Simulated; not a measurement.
# Au2Y2Sn2, PBE: a self-consistent calculation at fixed positions

Program: an electronic-structure code (development build), plane waves with its own PAW datasets. The cell is a known structure type with other elements put in, at an estimated volume. It was generated, and needn't be a real material.

## Input

Lengths are in Å, energies in eV and positions fractional. Keys for the starting density, mixing and convergence are left out.

```yaml
crystal:
  lattice:
    - [4.44207, 0.0, 0.0]
    - [-2.221035, 3.846948, 0.0]
    - [0.0, 0.0, 7.977945]
  atoms:
    - { symbol: Au, position: [0.3333, 0.6667, 0.25] }
    - { symbol: Au, position: [0.6666, 0.3333, 0.75] }
    - { symbol: "Y", position: [0.0, 0.0, 0.0] }
    - { symbol: "Y", position: [0.0, 0.0, 0.5] }
    - { symbol: Sn, position: [0.3333, 0.6667, 0.75] }
    - { symbol: Sn, position: [0.6666, 0.3333, 0.25] }
kpoints:
  mp_grid: { grid: [5, 5, 3], shift: [0.0, 0.0, 0.5] }
magnetization:
  spin_polarized: false
scf:
  occupations: { method: fermi_dirac, width: 0.1321 }
  lower_state_search: "off"
hamiltonian:
  pseudopotentials: { kind: paw }
  xc: pbe
basis:
  ecutwfc: 420
```

## Result

- Free energy: -46048.3817 eV per cell, -7674.7303 eV per atom (its zero depends on the PAW datasets)
- Energy extrapolated to zero smearing: -46048.2993 eV per cell
- Valence electrons: 88
- k-points at the start of the run: 18
- Spin: not polarised

Electrons near each atom are the smooth valence density's integral over a sphere (radii in Å: Au 1.40, Y 1.40, Sn 1.40). The spheres may overlap, only waves up to 11 Å⁻¹ are summed, and the values aren't ionic charges.

| Atom | Electrons |
|---|---|
| Au 1 | 18.12 |
| Au 2 | 18.12 |
| Y 3 | 8.81 |
| Y 4 | 8.81 |
| Sn 5 | 12.63 |
| Sn 6 | 12.63 |

Long-wave Fourier components of the smooth valence density, as the integral over the cell of the density times exp(-iG·r), in electrons:

| h k l | d, Å | Re | Im |
|---|---|---|---|
| 0 0 2 | 3.989 | -34.9 | 0.00 |
| 0 1 0 | 3.847 | -10.6 | 0.00 |
| 1 0 0 | 3.847 | -10.6 | -0.01 |
| 1 -1 0 | 3.847 | -10.6 | -0.01 |
| 0 1 1 | 3.465 | 6.83 | 0.00 |
| 0 1 -1 | 3.465 | -6.83 | 0.00 |
| 1 0 1 | 3.465 | -6.83 | 0.00 |
| 1 0 -1 | 3.465 | 6.83 | 0.00 |
| 1 -1 1 | 3.465 | 6.83 | 0.00 |
| 1 -1 -1 | 3.465 | -6.83 | 0.00 |
| 0 1 2 | 2.769 | 27.8 | 0.00 |
| 0 1 -2 | 2.769 | 27.8 | 0.00 |
| 1 0 2 | 2.769 | 27.8 | 0.01 |
| 1 0 -2 | 2.769 | 27.8 | 0.01 |

This state isn't known to be the ground state.
